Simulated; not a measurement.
# ZrF6Cs2, a composed functional: a self-consistent calculation at fixed positions

Program: an electronic-structure code (development build), plane waves with its own PAW datasets. The cell matches entry 1534287 of the Crystallography Open Database, at 1.023 times its volume per atom.

## Input

Lengths are in Å, energies in eV and positions fractional. Keys for the starting density, mixing and convergence are left out.

```yaml
crystal:
  lattice:
    - [3.229826, 5.594221, 0.0]
    - [-3.229826, 5.594221, 0.0]
    - [0.0, 0.0, 5.048808]
  atoms:
    - { symbol: Zr, position: [0.0, 0.0, 0.0] }
    - { symbol: F, position: [0.16, 0.68, 0.198] }
    - { symbol: F, position: [0.16, 0.16, 0.198] }
    - { symbol: F, position: [0.68, 0.16, 0.198] }
    - { symbol: F, position: [0.84, 0.32, 0.802] }
    - { symbol: F, position: [0.32, 0.84, 0.802] }
    - { symbol: F, position: [0.84, 0.84, 0.802] }
    - { symbol: Cs, position: [0.3333, 0.3334, 0.692] }
    - { symbol: Cs, position: [0.6667, 0.6666, 0.308] }
kpoints:
  mp_grid: { grid: [2, 2, 3], shift: [0, 0, 0] }
magnetization:
  spin_polarized: false
scf:
  occupations: { method: fermi_dirac }
hamiltonian:
  pseudopotentials: { kind: paw }
  xc: { exchange: pbe, correlation: pbe, exx: { coeff: 0.284 } }
basis:
  ecutwfc: 420
```

## Result

The hybrid ran on the mesh above. Its free energy and density were then corrected to a 3×3×4 mesh, by adding the change that a PBE run showed between the two meshes.

- Free energy: -20400.4840 eV per cell, -2266.7204 eV per atom (its zero depends on the PAW datasets)
- Valence electrons: 72
- k-points at the start of the run: 6
- Spin: not polarised

Electrons near each atom are the smooth valence density's integral over a sphere (radii in Å: Zr 1.40, F 0.96, Cs 1.40). The spheres may overlap, only waves up to 11 Å⁻¹ are summed, and the values aren't ionic charges.

| Atom | Electrons |
|---|---|
| Zr 1 | 10.20 |
| F 2 | 6.76 |
| F 3 | 6.76 |
| F 4 | 6.76 |
| F 5 | 6.76 |
| F 6 | 6.76 |
| F 7 | 6.76 |
| Cs 8 | 6.70 |
| Cs 9 | 6.70 |

Long-wave Fourier components of the smooth valence density, as its integral over the cell times exp(-iG·r), in electrons:

| h k l | d, Å | Re | Im |
|---|---|---|---|
| 0 1 0 | 5.594 | 11.3 | 0.00 |
| 1 0 0 | 5.594 | 11.3 | 0.00 |
| 1 1 0 | 5.594 | 11.3 | 0.00 |
| 0 0 1 | 5.049 | 17.1 | 0.00 |
| 0 1 1 | 3.748 | 9.06 | 0.00 |
| 0 1 -1 | 3.748 | 13.2 | 0.00 |
| 1 0 1 | 3.748 | 9.06 | 0.00 |
| 1 0 -1 | 3.748 | 13.2 | 0.00 |
| 1 1 1 | 3.748 | 13.2 | 0.00 |
| 1 1 -1 | 3.748 | 9.06 | 0.00 |
| 1 2 0 | 3.230 | 1.69 | 0.00 |
| 1 -1 0 | 3.230 | 1.69 | 0.00 |
| 2 1 0 | 3.230 | 1.69 | 0.00 |
| 0 2 0 | 2.797 | -13.2 | 0.00 |

This state isn't known to be the ground state.
